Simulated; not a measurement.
# S8K2Bi4Cu2, BLYP: a self-consistent calculation at fixed positions

Program: an electronic-structure code (development build), plane waves with its own PAW datasets. The cell is a slab in vacuum. It was generated, and needn't be a real material.

## Input

Lengths are in Å, energies in eV and positions fractional. Keys for the starting density, mixing and convergence are left out.

```yaml
crystal:
  lattice:
    - [15.769136, 0.0, 0.0]
    - [-0.580158, 3.996615, 0.0]
    - [0.0, 0.0, 13.898598]
  atoms:
    - { symbol: S, position: [0.830132, 0.409094, 0.430656] }
    - { symbol: S, position: [0.229942, 0.078367, 0.199752] }
    - { symbol: K, position: [0.176156, 0.566168, 0.403833] }
    - { symbol: K, position: [0.659336, 0.825872, 0.353152] }
    - { symbol: S, position: [0.826868, 0.86939, 0.146216] }
    - { symbol: S, position: [0.429383, 0.697864, 0.361667] }
    - { symbol: S, position: [0.399793, 0.664655, 0.102556] }
    - { symbol: S, position: [0.99535, 0.941695, 0.326182] }
    - { symbol: Bi, position: [0.918573, 0.450497, 0.226711] }
    - { symbol: Bi, position: [0.418415, 0.14407, 0.235019] }
    - { symbol: Bi, position: [0.727746, 0.313994, 0.03535] }
    - { symbol: Bi, position: [0.248634, 0.56405, 0.072655] }
    - { symbol: S, position: [0.049121, 0.461451, 0.120162] }
    - { symbol: S, position: [0.55459, 0.270026, 0.197747] }
    - { symbol: Cu, position: [0.571592, 0.755241, 0.102103], spin: 1.0 }
    - { symbol: Cu, position: [0.092005, 0.006063, 0.161762], spin: 1.0 }
kpoints:
  mp_grid: { grid: [2, 5, 1], shift: [0.5, 0.5, 0.0] }
magnetization:
  spin_polarized: true
scf:
  occupations: { method: fermi_dirac, width: 0.0615 }
hamiltonian:
  pseudopotentials: { kind: paw }
  xc: blyp
basis:
  ecutwfc: 420
```

## Result

- Free energy: -73309.9978 eV per cell, -4581.8749 eV per atom (its zero depends on the PAW datasets)
- Energy extrapolated to zero smearing: -73309.9373 eV per cell
- Valence electrons: 164
- k-points at the start of the run: 5
- Spin: collinear
- Total spin moment of the cell: about 1.2 μB

Electrons near each atom are the smooth valence density's integral over a sphere (radii in Å: S 1.32, K 1.40, Bi 1.40, Cu 1.40). The spheres may overlap, only waves up to 11 Å⁻¹ are summed, and the values aren't ionic charges. The spin moments are the program's own, from other spheres that don't overlap.

| Atom | Electrons | Spin moment, μB |
|---|---|---|
| S 1 | 4.93 | 0.79 |
| S 2 | 5.38 | 0.00 |
| K 3 | 7.76 | 0.00 |
| K 4 | 7.79 | 0.00 |
| S 5 | 5.23 | 0.00 |
| S 6 | 5.24 | 0.00 |
| S 7 | 5.44 | 0.00 |
| S 8 | 5.21 | 0.13 |
| Bi 9 | 12.76 | 0.00 |
| Bi 10 | 13.04 | 0.00 |
| Bi 11 | 12.61 | 0.00 |
| Bi 12 | 12.80 | 0.00 |
| S 13 | 5.50 | 0.03 |
| S 14 | 5.60 | 0.00 |
| Cu 15 | 18.23 | 0.00 |
| Cu 16 | 18.86 | 0.05 |

Long-wave Fourier components of the smooth valence density, as its integral over the cell times exp(-iG·r), in electrons:

| h k l | d, Å | Re | Im |
|---|---|---|---|
| 1 0 0 | 15.606 | -1.70 | -3.56 |
| 0 0 1 | 13.899 | 47.4 | -112 |
| 1 0 1 | 10.379 | -16.1 | -3.02 |
| 1 0 -1 | 10.379 | -0.10 | 1.36 |
| 2 0 0 | 7.803 | 6.41 | -14.3 |
| 0 0 2 | 6.949 | -16.1 | -48.4 |
| 2 0 1 | 6.804 | -8.59 | -34.7 |
| 2 0 -1 | 6.804 | 2.05 | 3.08 |
| 1 0 2 | 6.348 | -17.2 | 11.8 |
| 1 0 -2 | 6.348 | -0.49 | 8.40 |
| 3 0 0 | 5.202 | -7.39 | -2.17 |
| 2 0 2 | 5.189 | -48.6 | -23.2 |
| 2 0 -2 | 5.189 | -15.5 | -4.63 |
| 3 0 1 | 4.872 | 1.72 | 7.95 |

This state isn't known to be the ground state.
